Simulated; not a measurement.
# I4Tl2Ag2, a composed functional: a self-consistent calculation at fixed positions

Program: an electronic-structure code (development build), plane waves with its own PAW datasets. The cell is strained, with displaced atoms. It was generated, and needn't be a real material.

## Input

Lengths are in Å, energies in eV and positions fractional. Keys for the starting density, mixing and convergence are left out.

```yaml
crystal:
  lattice:
    - [-4.234887, 4.236602, 3.879762]
    - [4.237762, -4.236263, 3.882523]
    - [4.240566, 4.241943, -3.879393]
  atoms:
    - { symbol: I, position: [0.689549, 0.162397, 0.872486] }
    - { symbol: I, position: [0.168612, 0.313371, 0.4762] }
    - { symbol: I, position: [0.314068, 0.839239, 0.131172] }
    - { symbol: I, position: [0.785878, 0.661122, 0.533804] }
    - { symbol: Tl, position: [0.238346, 0.253291, 0.014069] }
    - { symbol: Tl, position: [0.756798, 0.771172, 0.000899] }
    - { symbol: Ag, position: [0.2402, 0.749282, 0.50644] }
    - { symbol: Ag, position: [0.721664, 0.234286, 0.458661] }
kpoints:
  mp_grid: { grid: [3, 3, 3], shift: [0.0, 0.0, 0.5] }
magnetization:
  spin_polarized: false
scf:
  occupations: { method: fermi_dirac, width: 0.0602 }
  lower_state_search: "off"
hamiltonian:
  pseudopotentials: { kind: paw }
  xc: { exchange: b88, correlation: lyp }
basis:
  ecutwfc: 420
```

## Result

- Free energy: -68281.8741 eV per cell, -8535.2343 eV per atom (its zero depends on the PAW datasets)
- Energy extrapolated to zero smearing: -68281.8741 eV per cell
- Valence electrons: 132
- k-points at the start of the run: 14
- Spin: not polarised

Electrons near each atom are the smooth valence density's integral over a sphere (radii in Å: I 1.40, Tl 1.40, Ag 1.40). The spheres may overlap, only waves up to 11 Å⁻¹ are summed, and the values aren't ionic charges.

| Atom | Electrons |
|---|---|
| I 1 | 15.10 |
| I 2 | 15.11 |
| I 3 | 15.12 |
| I 4 | 15.12 |
| Tl 5 | 11.14 |
| Tl 6 | 11.15 |
| Ag 7 | 17.88 |
| Ag 8 | 17.99 |

Long-wave Fourier components of the smooth valence density, as its integral over the cell times exp(-iG·r), in electrons:

| h k l | d, Å | Re | Im |
|---|---|---|---|
| 0 0 1 | 5.999 | -20.6 | -3.99 |
| 1 -1 0 | 5.991 | -22.0 | 1.07 |
| 0 1 0 | 5.727 | 4.75 | -1.17 |
| 1 0 0 | 5.726 | -1.45 | 1.45 |
| 0 1 -1 | 5.725 | 15.8 | 1.67 |
| 1 0 -1 | 5.723 | 5.54 | -0.82 |
| 1 -1 1 | 4.239 | 14.1 | 6.08 |
| 1 -1 -1 | 4.239 | 13.8 | -0.69 |
| 1 1 -1 | 3.881 | 0.62 | 4.21 |
| 0 1 1 | 3.409 | 23.4 | -0.94 |
| 1 0 1 | 3.409 | -26.7 | 0.48 |
| 0 1 -2 | 3.408 | -40.8 | -1.54 |
| 1 0 -2 | 3.407 | 30.0 | -0.14 |
| 1 -2 0 | 3.406 | -36.7 | 0.51 |

This state isn't known to be the ground state.
